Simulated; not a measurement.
# ReF6K2, r2SCAN: a self-consistent calculation at fixed positions

Program: an electronic-structure code (development build), plane waves with its own PAW datasets. The cell matches entry 2242480 of the Crystallography Open Database, at 0.983 times its volume per atom.

## Input

Lengths are in Å, energies in eV and positions fractional. Keys for the starting density, mixing and convergence are left out.

```yaml
crystal:
  lattice:
    - [2.900295, 5.023455, 0.0]
    - [-2.900295, 5.023455, 0.0]
    - [0.0, 0.0, 4.519966]
  atoms:
    - { symbol: Re, position: [0.0, 0.0, 0.0] }
    - { symbol: F, position: [0.3254, 0.8373, 0.2299] }
    - { symbol: F, position: [0.8373, 0.3254, 0.2299] }
    - { symbol: F, position: [0.8373, 0.8373, 0.2299] }
    - { symbol: F, position: [0.1627, 0.1627, 0.7701] }
    - { symbol: F, position: [0.1627, 0.6746, 0.7701] }
    - { symbol: F, position: [0.6746, 0.1627, 0.7701] }
    - { symbol: K, position: [0.3333, 0.3334, 0.2955] }
    - { symbol: K, position: [0.6667, 0.6666, 0.7045] }
kpoints:
  mp_grid: { grid: [4, 4, 4], shift: [0.0, 0.0, 0.0] }
magnetization:
  spin_polarized: false
scf:
  occupations: { method: fermi_dirac }
  lower_state_search: "off"
hamiltonian:
  pseudopotentials: { kind: paw }
  xc: r2scan
basis:
  ecutwfc: 500
```

## Result

- Free energy: -18830.1828 eV per cell, -2092.2425 eV per atom (its zero depends on the PAW datasets)
- Energy extrapolated to zero smearing: -18829.9871 eV per cell
- Valence electrons: 75
- k-points at the start of the run: 24
- Spin: not polarised

Electrons near each atom are the smooth valence density's integral over a sphere (radii in Å: Re 1.40, F 0.96, K 1.40). The spheres may overlap, only waves up to 11 Å⁻¹ are summed, and the values aren't ionic charges.

| Atom | Electrons |
|---|---|
| Re 1 | 14.34 |
| F 2 | 6.77 |
| F 3 | 6.77 |
| F 4 | 6.77 |
| F 5 | 6.77 |
| F 6 | 6.77 |
| F 7 | 6.77 |
| K 8 | 7.82 |
| K 9 | 7.82 |

Long-wave Fourier components of the smooth valence density, as its integral over the cell times exp(-iG·r), in electrons:

| h k l | d, Å | Re | Im |
|---|---|---|---|
| 0 1 0 | 5.024 | 12.2 | 0.00 |
| 1 1 0 | 5.024 | 12.2 | 0.00 |
| 1 0 0 | 5.024 | 12.2 | 0.00 |
| 0 0 1 | 4.520 | 12.0 | 0.00 |
| 0 1 1 | 3.360 | 11.5 | 0.00 |
| 0 1 -1 | 3.360 | 11.1 | 0.00 |
| 1 0 1 | 3.360 | 11.5 | 0.00 |
| 1 0 -1 | 3.360 | 11.1 | 0.00 |
| 1 1 1 | 3.360 | 11.1 | 0.00 |
| 1 1 -1 | 3.360 | 11.5 | 0.00 |
| 1 2 0 | 2.900 | 6.86 | 0.00 |
| 1 -1 0 | 2.900 | 6.86 | 0.00 |
| 2 1 0 | 2.900 | 6.86 | 0.00 |
| 0 2 0 | 2.512 | -12.3 | 0.00 |

This state isn't known to be the ground state.
